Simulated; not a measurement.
# Cr2IrB2, PBE: a self-consistent calculation at fixed positions

Program: an electronic-structure code (development build), plane waves with its own PAW datasets. The cell is a known structure type with other elements put in, then strained and with its atoms displaced. It was generated, and needn't be a real material.

## Input

Lengths are in Å, energies in eV and positions fractional. Keys for the starting density, mixing and convergence are left out.

```yaml
crystal:
  lattice:
    - [2.958617, -0.023047, 0.115782]
    - [1.522664, -5.439971, 0.032857]
    - [-0.116972, -0.013444, -2.852676]
  atoms:
    - { symbol: Cr, position: [0.138823, 0.677249, 0.976253] }
    - { symbol: Cr, position: [0.913151, 0.283241, 0.965316] }
    - { symbol: Ir, position: [0.451972, 0.006496, 0.463847] }
    - { symbol: B, position: [0.374324, 0.409669, 0.510059] }
    - { symbol: B, position: [0.745047, 0.607789, 0.500246] }
kpoints:
  mp_grid: { grid: [6, 4, 6], shift: [0.5, 0.0, 0.5] }
magnetization:
  spin_polarized: false
scf:
  occupations: { method: fermi_dirac }
  lower_state_search: "off"
hamiltonian:
  pseudopotentials: { kind: paw }
  xc: pbe
basis:
  ecutwfc: 420
```

## Result

- Free energy: -19002.8441 eV per cell, -3800.5688 eV per atom (its zero depends on the PAW datasets)
- Energy extrapolated to zero smearing: -19002.7699 eV per cell
- Valence electrons: 51
- k-points at the start of the run: 72
- Spin: not polarised

Electrons near each atom are the smooth valence density's integral over a sphere (radii in Å: Cr 1.40, Ir 1.40, B 1.15). The spheres may overlap, only waves up to 11 Å⁻¹ are summed, and the values aren't ionic charges.

| Atom | Electrons |
|---|---|
| Cr 1 | 14.68 |
| Cr 2 | 14.58 |
| Ir 3 | 16.42 |
| B 4 | 3.68 |
| B 5 | 3.74 |

Long-wave Fourier components of the smooth valence density, as its integral over the cell times exp(-iG·r), in electrons:

| h k l | d, Å | Re | Im |
|---|---|---|---|
| 0 1 0 | 5.428 | 2.44 | -1.35 |
| 1 1 0 | 2.860 | -2.99 | -2.44 |
| 0 0 1 | 2.846 | 6.07 | 1.33 |
| 1 0 0 | 2.836 | 3.70 | -4.67 |
| 0 2 0 | 2.714 | -3.63 | -4.26 |
| 0 1 1 | 2.531 | -11.0 | -3.19 |
| 0 1 -1 | 2.510 | -12.1 | 2.51 |
| 1 2 0 | 2.305 | -21.1 | -3.54 |
| 1 -1 0 | 2.269 | -17.7 | 0.85 |
| 1 1 -1 | 2.097 | 10.9 | -0.93 |
| 1 0 -1 | 2.094 | 16.8 | -3.41 |
| 0 2 1 | 1.974 | -15.3 | -5.09 |
| 0 2 -1 | 1.954 | -15.1 | 1.02 |
| 1 1 1 | 1.946 | 9.85 | 3.13 |

This state isn't known to be the ground state.
